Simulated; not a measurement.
# Ba2Si12, r2SCAN: a self-consistent calculation at fixed positions

Program: an electronic-structure code (development build), plane waves with its own PAW datasets. The cell matches entry 8103027 of the Crystallography Open Database, at 1.022 times its volume per atom.

## Input

Lengths are in Å, energies in eV and positions fractional. Keys for the starting density, mixing and convergence are left out.

```yaml
crystal:
  lattice:
    - [2.25593221, 5.22210354, 0.0]
    - [2.25593221, -5.22210354, 0.0]
    - [0.0, 0.0, -12.05144985]
  atoms:
    - { symbol: Ba, position: [0.27449, 0.72551, 0.75] }
    - { symbol: Ba, position: [0.72551, 0.27449, 0.25] }
    - { symbol: Si, position: [0.24696, 0.75304, 0.46261] }
    - { symbol: Si, position: [0.75304, 0.24696, 0.96261] }
    - { symbol: Si, position: [0.75304, 0.24696, 0.53739] }
    - { symbol: Si, position: [0.24696, 0.75304, 0.03739] }
    - { symbol: Si, position: [0.55896, 0.44104, 0.64682] }
    - { symbol: Si, position: [0.44104, 0.55896, 0.14682] }
    - { symbol: Si, position: [0.44104, 0.55896, 0.35318] }
    - { symbol: Si, position: [0.55896, 0.44104, 0.85318] }
    - { symbol: Si, position: [0.02354, 0.97646, 0.40181] }
    - { symbol: Si, position: [0.97646, 0.02354, 0.90181] }
    - { symbol: Si, position: [0.97646, 0.02354, 0.59819] }
    - { symbol: Si, position: [0.02354, 0.97646, 0.09819] }
kpoints:
  mp_grid: { grid: [4, 4, 2], shift: [0.5, 0.5, 0.0] }
magnetization:
  spin_polarized: false
scf:
  occupations: { method: cold, width: 0.212 }
  lower_state_search: "off"
hamiltonian:
  pseudopotentials: { kind: paw }
  xc: r2scan
basis:
  ecutwfc: 500
```

## Result

- Free energy: -19598.8029 eV per cell, -1399.9145 eV per atom (its zero depends on the PAW datasets)
- Energy extrapolated to zero smearing: -19598.8033 eV per cell
- Valence electrons: 68
- k-points at the start of the run: 12
- Spin: not polarised

Electrons near each atom are the smooth valence density's integral over a sphere (radii in Å: Ba 1.40, Si 1.40). The spheres may overlap, only waves up to 11 Å⁻¹ are summed, and the values aren't ionic charges.

| Atom | Electrons |
|---|---|
| Ba 1 | 7.42 |
| Ba 2 | 7.42 |
| Si 3 | 3.47 |
| Si 4 | 3.47 |
| Si 5 | 3.47 |
| Si 6 | 3.47 |
| Si 7 | 3.42 |
| Si 8 | 3.42 |
| Si 9 | 3.42 |
| Si 10 | 3.42 |
| Si 11 | 3.39 |
| Si 12 | 3.39 |
| Si 13 | 3.39 |
| Si 14 | 3.39 |

Long-wave Fourier components of the smooth valence density, as its integral over the cell times exp(-iG·r), in electrons:

| h k l | d, Å | Re | Im |
|---|---|---|---|
| 0 0 2 | 6.026 | -3.41 | 0.00 |
| 1 -1 0 | 5.222 | -5.32 | 0.00 |
| 1 -1 1 | 4.792 | -0.24 | 0.00 |
| 1 -1 -1 | 4.792 | 0.24 | 0.00 |
| 0 1 0 | 4.142 | -1.11 | 0.00 |
| 1 0 0 | 4.142 | -1.11 | 0.00 |
| 1 -1 2 | 3.946 | 3.70 | 0.00 |
| 1 -1 -2 | 3.946 | 3.70 | 0.00 |
| 0 1 1 | 3.917 | -5.42 | 0.00 |
| 0 1 -1 | 3.917 | 5.42 | 0.00 |
| 1 0 1 | 3.917 | 5.42 | 0.00 |
| 1 0 -1 | 3.917 | -5.42 | 0.00 |
| 0 1 2 | 3.413 | 4.82 | 0.00 |
| 0 1 -2 | 3.413 | 4.82 | 0.00 |

This state isn't known to be the ground state.
